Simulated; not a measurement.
# Cs2YCl6B, PBEsol with spin-orbit coupling: a self-consistent calculation at fixed positions

Program: an electronic-structure code (development build), plane waves with its own PAW datasets. The cell is a known structure type with other elements put in, at an estimated volume. It was generated, and needn't be a real material.

## Input

Lengths are in Å, energies in eV and positions fractional. Keys for the starting density, mixing and convergence are left out.

```yaml
crystal:
  lattice:
    - [0.0, 5.316773, 5.316773]
    - [5.316773, 0.0, 5.316773]
    - [5.316773, 5.316773, 0.0]
  atoms:
    - { symbol: Cs, position: [0.25, 0.25, 0.25] }
    - { symbol: Cs, position: [0.75, 0.75, 0.75] }
    - { symbol: "Y", position: [0.0, 0.0, 0.0] }
    - { symbol: Cl, position: [0.7561, 0.2439, 0.2439] }
    - { symbol: Cl, position: [0.2439, 0.7561, 0.2439] }
    - { symbol: Cl, position: [0.2439, 0.7561, 0.7561] }
    - { symbol: Cl, position: [0.7561, 0.2439, 0.7561] }
    - { symbol: Cl, position: [0.2439, 0.2439, 0.7561] }
    - { symbol: Cl, position: [0.7561, 0.7561, 0.2439] }
    - { symbol: B, position: [0.5, 0.5, 0.5] }
kpoints:
  mp_grid: { grid: [3, 3, 3], shift: [0.0, 0.0, 0.0] }
magnetization:
  noncollinear: true
  spin_orbit: true
scf:
  occupations: { method: cold, width: 0.2481 }
hamiltonian:
  pseudopotentials: { kind: paw_fr }
  xc: pbesol
basis:
  ecutwfc: 420
```

## Result

- Free energy: -21507.7629 eV per cell, -2150.7763 eV per atom (its zero depends on the PAW datasets)
- Energy extrapolated to zero smearing: -21507.7629 eV per cell
- Valence electrons: 74
- k-points at the start of the run: 4
- Spin: spinor wavefunctions, with every site's spin moment under 0.01 μB

Electrons near each atom are the smooth valence density's integral over a sphere (radii in Å: Cs 1.40, Y 1.40, Cl 1.28, B 1.15). The spheres may overlap, only waves up to 11 Å⁻¹ are summed, and the values aren't ionic charges.

| Atom | Electrons |
|---|---|
| Cs 1 | 6.67 |
| Cs 2 | 6.67 |
| Y 3 | 8.93 |
| Cl 4 | 6.20 |
| Cl 5 | 6.20 |
| Cl 6 | 6.20 |
| Cl 7 | 6.20 |
| Cl 8 | 6.20 |
| Cl 9 | 6.20 |
| B 10 | 1.83 |

Long-wave Fourier components of the smooth valence density, as its integral over the cell times exp(-iG·r), in electrons:

| h k l | d, Å | Re | Im |
|---|---|---|---|
| 0 0 1 | 6.139 | 7.82 | 0.00 |
| 0 1 0 | 6.139 | 7.82 | 0.00 |
| 1 0 0 | 6.139 | 7.82 | 0.00 |
| 1 1 1 | 6.139 | 7.82 | 0.00 |
| 0 1 1 | 5.317 | 9.56 | 0.00 |
| 1 0 1 | 5.317 | 9.56 | 0.00 |
| 1 1 0 | 5.317 | 9.56 | 0.00 |
| 0 1 -1 | 3.760 | 7.53 | 0.00 |
| 1 0 -1 | 3.760 | 7.53 | 0.00 |
| 1 1 2 | 3.760 | 7.53 | 0.00 |
| 1 2 1 | 3.760 | 7.53 | 0.00 |
| 1 -1 0 | 3.760 | 7.53 | 0.00 |
| 2 1 1 | 3.760 | 7.53 | 0.00 |
| 1 1 -1 | 3.206 | 4.07 | 0.00 |

This state isn't known to be the ground state.
